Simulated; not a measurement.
# Y2As2O8, PBE: a self-consistent calculation at fixed positions

Program: an electronic-structure code (development build), plane waves with its own PAW datasets. The cell is strained, with displaced atoms. It was generated, and needn't be a real material.

## Input

Lengths are in Å, energies in eV and positions fractional. Keys for the starting density, mixing and convergence are left out.

```yaml
crystal:
  lattice:
    - [-3.589992, 3.517858, 3.216259]
    - [3.468396, -3.511151, 3.075247]
    - [3.561432, 3.48259, -3.208887]
  atoms:
    - { symbol: "Y", position: [0.999894, 0.004714, 0.025959] }
    - { symbol: "Y", position: [0.754341, 0.253446, 0.497923] }
    - { symbol: As, position: [0.491822, 0.503453, 0.008139] }
    - { symbol: As, position: [0.231562, 0.755387, 0.508985] }
    - { symbol: O, position: [0.424588, 0.255257, 0.149094] }
    - { symbol: O, position: [0.059068, 0.35962, 0.300687] }
    - { symbol: O, position: [0.167944, 0.320973, 0.847502] }
    - { symbol: O, position: [0.057435, 0.704069, 0.647217] }
    - { symbol: O, position: [0.238201, 0.937033, 0.320997] }
    - { symbol: O, position: [0.718406, 0.528778, 0.83077] }
    - { symbol: O, position: [0.599504, 0.952831, 0.669906] }
    - { symbol: O, position: [0.722974, 0.872409, 0.164443] }
kpoints:
  mp_grid: { grid: [4, 4, 4], shift: [0.5, 0.5, 0.5] }
magnetization:
  spin_polarized: false
scf:
  occupations: { method: fermi_dirac }
  lower_state_search: "off"
hamiltonian:
  pseudopotentials: { kind: paw }
  xc: pbe
basis:
  ecutwfc: 420
```

## Result

- Free energy: -21952.0754 eV per cell, -1829.3396 eV per atom (its zero depends on the PAW datasets)
- Energy extrapolated to zero smearing: -21952.0754 eV per cell
- Valence electrons: 100
- k-points at the start of the run: 32
- Spin: not polarised

Electrons near each atom are the smooth valence density's integral over a sphere (radii in Å: Y 1.40, As 1.40, O 0.95). The spheres may overlap, only waves up to 11 Å⁻¹ are summed, and the values aren't ionic charges.

| Atom | Electrons |
|---|---|
| Y 1 | 9.58 |
| Y 2 | 8.99 |
| As 3 | 16.55 |
| As 4 | 17.00 |
| O 5 | 5.78 |
| O 6 | 5.77 |
| O 7 | 6.03 |
| O 8 | 6.11 |
| O 9 | 5.80 |
| O 10 | 5.69 |
| O 11 | 5.78 |
| O 12 | 5.86 |

Long-wave Fourier components of the smooth valence density, as the integral over the cell of the density times exp(-iG·r), in electrons:

| h k l | d, Å | Re | Im |
|---|---|---|---|
| 1 -1 0 | 4.979 | 1.14 | -1.64 |
| 0 0 1 | 4.939 | 1.82 | -2.18 |
| 1 0 -1 | 4.777 | -5.45 | 7.21 |
| 1 0 0 | 4.682 | -0.81 | -7.61 |
| 0 1 -1 | 4.673 | -3.15 | -3.20 |
| 0 1 0 | 4.599 | -3.10 | 3.63 |
| 1 -1 -1 | 3.513 | 42.5 | 7.74 |
| 1 -1 1 | 3.500 | 43.9 | -1.61 |
| 1 1 -1 | 3.144 | -2.49 | 1.39 |
| 2 -1 -1 | 2.857 | -9.74 | -13.5 |
| 1 0 -2 | 2.840 | -10.5 | -10.8 |
| 2 -1 0 | 2.833 | -14.1 | 8.17 |
| 0 1 -2 | 2.814 | -13.7 | 14.4 |
| 1 -2 1 | 2.791 | -12.6 | -13.7 |

This state isn't known to be the ground state.
